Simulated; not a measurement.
# O6Sr2CuTe, LDA: a self-consistent calculation at fixed positions

Program: an electronic-structure code (development build), plane waves with its own PAW datasets. The cell is strained, with displaced atoms. It was generated, and needn't be a real material.

## Input

Lengths are in Å, energies in eV and positions fractional. Keys for the starting density, mixing and convergence are left out.

```yaml
crystal:
  lattice:
    - [-0.047044, 5.498505, 0.032583]
    - [5.677405, -0.047044, 0.048223]
    - [2.777592, 2.700332, -4.299042]
  atoms:
    - { symbol: O, position: [0.153466, 0.282687, 0.046334] }
    - { symbol: O, position: [0.310307, 0.815685, 0.984193] }
    - { symbol: O, position: [0.752466, 0.684691, 0.042052] }
    - { symbol: O, position: [0.726325, 0.238674, 0.952419] }
    - { symbol: O, position: [0.280099, 0.253152, 0.440299] }
    - { symbol: O, position: [0.735771, 0.734514, 0.565932] }
    - { symbol: Sr, position: [0.760509, 0.246179, 0.521505] }
    - { symbol: Sr, position: [0.228165, 0.726099, 0.487503] }
    - { symbol: Cu, position: [0.009332, 0.998542, 0.025792] }
    - { symbol: Te, position: [0.525823, 0.516874, 0.971603] }
kpoints:
  mp_grid: { grid: [4, 4, 4], shift: [0.5, 0.5, 0.0] }
magnetization:
  spin_polarized: false
scf:
  occupations: { method: fermi_dirac }
  lower_state_search: "off"
hamiltonian:
  pseudopotentials: { kind: paw }
  xc: lda
basis:
  ecutwfc: 420
```

## Result

- Free energy: -23604.7924 eV per cell, -2360.4792 eV per atom (its zero depends on the PAW datasets)
- Energy extrapolated to zero smearing: -23604.7278 eV per cell
- Valence electrons: 91
- k-points at the start of the run: 32
- Spin: not polarised

Electrons near each atom are the smooth valence density's integral over a sphere (radii in Å: O 0.95, Sr 1.40, Cu 1.40, Te 1.40). The spheres may overlap, only waves up to 11 Å⁻¹ are summed, and the values aren't ionic charges.

| Atom | Electrons |
|---|---|
| O 1 | 5.60 |
| O 2 | 5.63 |
| O 3 | 5.72 |
| O 4 | 5.68 |
| O 5 | 5.58 |
| O 6 | 5.81 |
| Sr 7 | 8.08 |
| Sr 8 | 8.02 |
| Cu 9 | 18.77 |
| Te 10 | 15.31 |

Long-wave Fourier components of the smooth valence density, as its integral over the cell times exp(-iG·r), in electrons:

| h k l | d, Å | Re | Im |
|---|---|---|---|
| 0 1 0 | 4.788 | 2.36 | 0.46 |
| 0 1 1 | 4.713 | 3.37 | -2.53 |
| 1 0 0 | 4.669 | 4.94 | 2.36 |
| 1 0 1 | 4.619 | -2.07 | -3.88 |
| 0 0 1 | 4.339 | 25.4 | -0.85 |
| 1 -1 0 | 3.983 | 23.0 | -0.98 |
| 1 1 1 | 3.916 | 23.2 | -7.72 |
| 1 -1 1 | 2.939 | 22.1 | -4.87 |
| 1 1 0 | 2.937 | 22.3 | -7.57 |
| 1 -1 -1 | 2.929 | 21.6 | 4.11 |
| 1 1 2 | 2.878 | 20.8 | -1.32 |
| 0 2 1 | 2.838 | 25.2 | 0.92 |
| 2 0 1 | 2.749 | 24.6 | -7.68 |
| 0 1 -1 | 2.595 | 7.59 | 3.48 |

This state isn't known to be the ground state.
